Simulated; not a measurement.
# BaF6Cr, PBE: a self-consistent calculation at fixed positions

Program: an electronic-structure code (development build), plane waves with its own PAW datasets. The cell is strained, with displaced atoms. It was generated, and needn't be a real material.

## Input

Lengths are in Å, energies in eV and positions fractional. Keys for the starting density, mixing and convergence are left out.

```yaml
crystal:
  lattice:
    - [3.708032, 2.09962, 2.357773]
    - [-3.695596, 2.100497, 2.33784]
    - [0.006977, -4.183412, 2.332953]
  atoms:
    - { symbol: Ba, position: [0.527357, 0.476295, 0.529178] }
    - { symbol: F, position: [0.31389, 0.89142, 0.28343] }
    - { symbol: F, position: [0.236749, 0.289607, 0.892773] }
    - { symbol: F, position: [0.934129, 0.244746, 0.259386] }
    - { symbol: F, position: [0.713154, 0.048525, 0.71978] }
    - { symbol: F, position: [0.068811, 0.713758, 0.757898] }
    - { symbol: F, position: [0.762195, 0.764667, 0.106746] }
    - { symbol: Cr, position: [0.990842, 0.985795, 0.957705] }
kpoints:
  mp_grid: { grid: [4, 4, 4], shift: [0.0, 0.0, 0.0] }
magnetization:
  spin_polarized: false
scf:
  occupations: { method: fermi_dirac }
  lower_state_search: "off"
hamiltonian:
  pseudopotentials: { kind: paw }
  xc: pbe
basis:
  ecutwfc: 420
```

## Result

- Free energy: -14183.1108 eV per cell, -1772.8888 eV per atom (its zero depends on the PAW datasets)
- Energy extrapolated to zero smearing: -14182.9336 eV per cell
- Valence electrons: 66
- k-points at the start of the run: 36
- Spin: not polarised

Electrons near each atom are the smooth valence density's integral over a sphere (radii in Å: Ba 1.40, F 0.96, Cr 1.40). The spheres may overlap, only waves up to 11 Å⁻¹ are summed, and the values aren't ionic charges.

| Atom | Electrons |
|---|---|
| Ba 1 | 7.33 |
| F 2 | 6.66 |
| F 3 | 6.73 |
| F 4 | 6.72 |
| F 5 | 6.76 |
| F 6 | 6.81 |
| F 7 | 6.76 |
| Cr 8 | 16.06 |

Long-wave Fourier components of the smooth valence density, as its integral over the cell times exp(-iG·r), in electrons:

| h k l | d, Å | Re | Im |
|---|---|---|---|
| 1 0 0 | 4.740 | 14.0 | 1.85 |
| 0 1 0 | 4.718 | 14.2 | 2.22 |
| 0 0 1 | 4.673 | 12.3 | 3.90 |
| 1 -1 0 | 3.702 | 12.1 | 3.42 |
| 0 1 -1 | 3.646 | 10.5 | 1.85 |
| 1 0 -1 | 3.645 | 14.9 | -3.12 |
| 1 0 1 | 3.081 | 14.6 | 2.35 |
| 1 1 0 | 3.073 | 7.28 | 3.66 |
| 0 1 1 | 3.069 | 10.6 | 1.75 |
| 1 -1 1 | 2.907 | 16.7 | 4.91 |
| 1 -1 -1 | 2.896 | 13.8 | -2.21 |
| 1 1 -1 | 2.873 | 17.2 | 2.82 |
| 2 0 0 | 2.370 | -0.97 | 1.38 |
| 0 2 0 | 2.359 | -3.34 | 4.57 |

This state isn't known to be the ground state.
